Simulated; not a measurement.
# Ni2S2Tl, r2SCAN0: a self-consistent calculation at fixed positions

Program: an electronic-structure code (development build), plane waves with its own PAW datasets. The cell is a known structure type with other elements put in, then strained and with its atoms displaced. It was generated, and needn't be a real material.

## Input

Lengths are in Å, energies in eV and positions fractional. Keys for the starting density, mixing and convergence are left out.

```yaml
crystal:
  lattice:
    - [-0.002324, 3.732153, 0.003955]
    - [3.730954, -0.002324, 0.001648]
    - [1.861456, 1.858055, -6.48467]
  atoms:
    - { symbol: Ni, position: [0.729606, 0.296514, 0.478845] }
    - { symbol: Ni, position: [0.292922, 0.740213, 0.517228] }
    - { symbol: S, position: [0.361084, 0.35714, 0.296611] }
    - { symbol: S, position: [0.699983, 0.630983, 0.763821] }
    - { symbol: Tl, position: [0.021471, 0.008165, 0.011887] }
kpoints:
  mp_grid: { grid: [3, 3, 2], shift: [0, 0, 0] }
magnetization:
  spin_polarized: false
scf:
  occupations: { method: fermi_dirac }
hamiltonian:
  pseudopotentials: { kind: paw }
  xc: r2scan0
basis:
  ecutwfc: 500
```

## Result

The hybrid ran on the mesh above. Its free energy and density were then corrected to a 5×5×3 mesh, by adding the change that an r2SCAN run showed between the two meshes.

- Free energy: -24951.8105 eV per cell, -4990.3621 eV per atom (its zero depends on the PAW datasets)
- Valence electrons: 61
- k-points at the start of the run: 10
- Spin: not polarised

Electrons near each atom are the smooth valence density's integral over a sphere (radii in Å: Ni 1.38, S 1.32, Tl 1.40). The spheres may overlap, only waves up to 11 Å⁻¹ are summed, and the values aren't ionic charges.

| Atom | Electrons |
|---|---|
| Ni 1 | 17.83 |
| Ni 2 | 17.66 |
| S 3 | 5.51 |
| S 4 | 5.27 |
| Tl 5 | 11.21 |

Long-wave Fourier components of the smooth valence density, as its integral over the cell times exp(-iG·r), in electrons:

| h k l | d, Å | Re | Im |
|---|---|---|---|
| 0 0 1 | 6.487 | -23.3 | -1.02 |
| 1 0 0 | 3.589 | -0.94 | -0.02 |
| 0 1 0 | 3.587 | -1.40 | 0.03 |
| 0 1 1 | 3.585 | 5.19 | -0.49 |
| 1 0 1 | 3.585 | 12.1 | -0.24 |
| 0 0 2 | 3.244 | 29.4 | 1.77 |
| 1 0 -1 | 2.829 | 12.9 | -0.56 |
| 0 1 -1 | 2.826 | 17.9 | 0.04 |
| 0 1 2 | 2.824 | 11.5 | -2.72 |
| 1 0 2 | 2.823 | -2.63 | -2.96 |
| 1 -1 0 | 2.640 | -13.9 | -2.52 |
| 1 1 1 | 2.637 | -15.4 | 1.45 |
| 1 -1 -1 | 2.446 | 28.0 | 0.83 |
| 1 -1 1 | 2.445 | 27.0 | 0.26 |

This state isn't known to be the ground state.
